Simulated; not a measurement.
# S15Cu2Fe2Cr8, r2SCAN: a self-consistent calculation at fixed positions

Program: an electronic-structure code (development build), plane waves with its own PAW datasets. The cell is a crystal's, with a point defect. It was generated, and needn't be a real material.

## Input

Lengths are in Å, energies in eV and positions fractional. Keys for the starting density, mixing and convergence are left out.

```yaml
crystal:
  lattice:
    - [-4.953631, -0.000379, 4.908171]
    - [4.910267, -0.161772, 4.864807]
    - [-0.161393, 9.757943, -0.162151]
  atoms:
    - { symbol: S, position: [0.026537, 0.195604, 0.614362] }
    - { symbol: S, position: [0.50705, 0.71531, 0.111531] }
    - { symbol: S, position: [0.296586, 0.517998, 0.893938] }
    - { symbol: S, position: [0.789898, 0.029852, 0.361065] }
    - { symbol: S, position: [0.18317, 0.971628, 0.364371] }
    - { symbol: S, position: [0.727425, 0.534252, 0.910114] }
    - { symbol: S, position: [0.033753, 0.802865, 0.617826] }
    - { symbol: S, position: [0.986472, 0.312003, 0.169823] }
    - { symbol: S, position: [0.486585, 0.781751, 0.626826] }
    - { symbol: S, position: [0.230057, 0.512933, 0.33207] }
    - { symbol: S, position: [0.710116, 0.982592, 0.854721] }
    - { symbol: S, position: [0.227768, 0.992958, 0.843591] }
    - { symbol: S, position: [0.75977, 0.486124, 0.393037] }
    - { symbol: S, position: [0.014486, 0.772175, 0.107578] }
    - { symbol: S, position: [0.525963, 0.20743, 0.626408] }
    - { symbol: Cu, position: [0.993891, 0.520224, 0.743095] }
    - { symbol: Cu, position: [0.492747, 0.980985, 0.252794] }
    - { symbol: Fe, position: [0.023232, 0.036277, 0.986132] }
    - { symbol: Fe, position: [0.499815, 0.441869, 0.503257] }
    - { symbol: Cr, position: [0.978074, 0.74318, 0.374299] }
    - { symbol: Cr, position: [0.456446, 0.203591, 0.855621] }
    - { symbol: Cr, position: [0.256103, 0.01498, 0.622281] }
    - { symbol: Cr, position: [0.707888, 0.486634, 0.132025] }
    - { symbol: Cr, position: [0.237673, 0.50569, 0.097242] }
    - { symbol: Cr, position: [0.769353, 0.992414, 0.64261] }
    - { symbol: Cr, position: [0.019829, 0.261643, 0.402898] }
    - { symbol: Cr, position: [0.486138, 0.749806, 0.870983] }
kpoints:
  mp_grid: { grid: [3, 3, 2], shift: [0.0, 0.5, 0.5] }
magnetization:
  spin_polarized: false
scf:
  occupations: { method: gaussian, width: 0.1652 }
  lower_state_search: "off"
hamiltonian:
  pseudopotentials: { kind: paw }
  xc: r2scan
basis:
  ecutwfc: 500
```

## Result

- Free energy: -62881.6412 eV per cell, -2328.9497 eV per atom (its zero depends on the PAW datasets)
- Energy extrapolated to zero smearing: -62881.3980 eV per cell
- Valence electrons: 272
- k-points at the start of the run: 9
- Spin: not polarised

Electrons near each atom are the smooth valence density's integral over a sphere (radii in Å: S 1.32, Cu 1.40, Fe 1.40, Cr 1.40). The spheres may overlap, only waves up to 11 Å⁻¹ are summed, and the values aren't ionic charges.

| Atom | Electrons |
|---|---|
| S 1 | 5.86 |
| S 2 | 5.64 |
| S 3 | 5.81 |
| S 4 | 5.41 |
| S 5 | 5.56 |
| S 6 | 5.44 |
| S 7 | 5.65 |
| S 8 | 5.52 |
| S 9 | 5.43 |
| S 10 | 5.46 |
| S 11 | 5.63 |
| S 12 | 5.92 |
| S 13 | 5.54 |
| S 14 | 5.30 |
| S 15 | 5.76 |
| Cu 16 | 18.27 |
| Cu 17 | 18.40 |
| Fe 18 | 15.84 |
| Fe 19 | 15.80 |
| Cr 20 | 13.66 |
| Cr 21 | 13.53 |
| Cr 22 | 14.43 |
| Cr 23 | 13.53 |
| Cr 24 | 13.87 |
| Cr 25 | 13.87 |
| Cr 26 | 13.92 |
| Cr 27 | 13.95 |

Long-wave Fourier components of the smooth valence density, as its integral over the cell times exp(-iG·r), in electrons:

| h k l | d, Å | Re | Im |
|---|---|---|---|
| 0 0 1 | 9.750 | -5.69 | 9.02 |
| 1 0 0 | 6.973 | 5.42 | -8.13 |
| 0 1 0 | 6.906 | 6.19 | 3.06 |
| 0 1 -1 | 5.764 | -13.7 | -0.31 |
| 1 0 -1 | 5.673 | -14.6 | -0.85 |
| 1 0 1 | 5.671 | -6.69 | -10.0 |
| 0 1 1 | 5.515 | -8.08 | 23.0 |
| 1 -1 0 | 4.930 | -2.06 | -1.63 |
| 1 1 0 | 4.884 | -7.09 | -7.51 |
| 0 0 2 | 4.875 | -7.37 | 4.35 |
| 1 -1 1 | 4.459 | 5.35 | 14.0 |
| 1 1 -1 | 4.427 | 6.82 | -3.46 |
| 1 -1 -1 | 4.342 | -4.51 | 8.83 |
| 1 1 1 | 4.310 | -4.71 | -12.3 |

This state isn't known to be the ground state.
